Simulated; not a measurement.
# Ce2In6, a composed functional: a self-consistent calculation at fixed positions

Program: an electronic-structure code (development build), plane waves with its own PAW datasets. The cell matches entry 2100455 of the Crystallography Open Database, at 1.047 times its volume per atom.

## Input

Lengths are in Å, energies in eV and positions fractional. Keys for the starting density, mixing and convergence are left out.

```yaml
crystal:
  lattice:
    - [4.76306608, 0.0, 4.76306608]
    - [0.0, 4.76306608, 0.0]
    - [4.76306608, 0.0, -4.76306608]
  atoms:
    - { symbol: Ce, position: [0.0, 0.0, 0.0], spin: 1.0 }
    - { symbol: Ce, position: [0.5, 0.0, 0.5], spin: -1.0 }
    - { symbol: In, position: [0.25, 0.5, 0.75], spin: 0.0 }
    - { symbol: In, position: [0.75, 0.5, 0.25], spin: 0.0 }
    - { symbol: In, position: [0.0, 0.0, 0.5], spin: 0.0 }
    - { symbol: In, position: [0.5, 0.0, 0.0], spin: 0.0 }
    - { symbol: In, position: [0.25, 0.5, 0.25], spin: 0.0 }
    - { symbol: In, position: [0.75, 0.5, 0.75], spin: 0.0 }
kpoints:
  mp_grid: { grid: [3, 4, 3], shift: [0.0, 0.5, 0.0] }
magnetization:
  spin_polarized: true
scf:
  occupations: { method: fermi_dirac }
  lower_state_search: "off"
hamiltonian:
  pseudopotentials: { kind: paw }
  xc:
    exchange: { pbe: { weight: 1.0, kappa: 1.104, mu: 0.1812 } }
    correlation: { lda: 1.0 }
basis:
  ecutwfc: 420
```

## Result

- Free energy: -46963.1389 eV per cell, -5870.3924 eV per atom (its zero depends on the PAW datasets)
- Energy extrapolated to zero smearing: -46962.9052 eV per cell
- Valence electrons: 102
- k-points at the start of the run: 6
- Spin: collinear
- Total spin moment of the cell: about 0.0 μB

Electrons near each atom are the smooth valence density's integral over a sphere (radii in Å: Ce 1.40, In 1.40). The spheres may overlap, only waves up to 11 Å⁻¹ are summed, and the values aren't ionic charges. The spin moments are the program's own, from other spheres that don't overlap.

| Atom | Electrons | Spin moment, μB |
|---|---|---|
| Ce 1 | 9.38 | 0.87 |
| Ce 2 | 9.38 | -0.87 |
| In 3 | 11.48 | 0.00 |
| In 4 | 11.48 | 0.00 |
| In 5 | 11.48 | 0.00 |
| In 6 | 11.48 | 0.00 |
| In 7 | 11.48 | 0.00 |
| In 8 | 11.48 | 0.00 |

Long-wave Fourier components of the smooth valence density, as its integral over the cell times exp(-iG·r), in electrons:

| h k l | d, Å | Re | Im |
|---|---|---|---|
| 0 1 0 | 4.763 | -4.52 | 0.00 |
| 1 0 1 | 4.763 | -4.52 | 0.00 |
| 1 0 -1 | 4.763 | -4.52 | 0.00 |
| 0 0 2 | 3.368 | -5.85 | 0.00 |
| 1 1 1 | 3.368 | -5.86 | 0.00 |
| 1 1 -1 | 3.368 | -5.86 | 0.00 |
| 1 -1 1 | 3.368 | -5.86 | 0.00 |
| 1 -1 -1 | 3.368 | -5.86 | 0.00 |
| 2 0 0 | 3.368 | -5.85 | 0.00 |
| 0 1 2 | 2.750 | 49.5 | 0.00 |
| 0 1 -2 | 2.750 | 49.5 | 0.00 |
| 2 1 0 | 2.750 | 49.5 | 0.00 |
| 2 -1 0 | 2.750 | 49.5 | 0.00 |
| 0 2 0 | 2.381 | 41.3 | 0.00 |

This state isn't known to be the ground state. An open f shell has many self-consistent states, and a run often ends in a higher one.
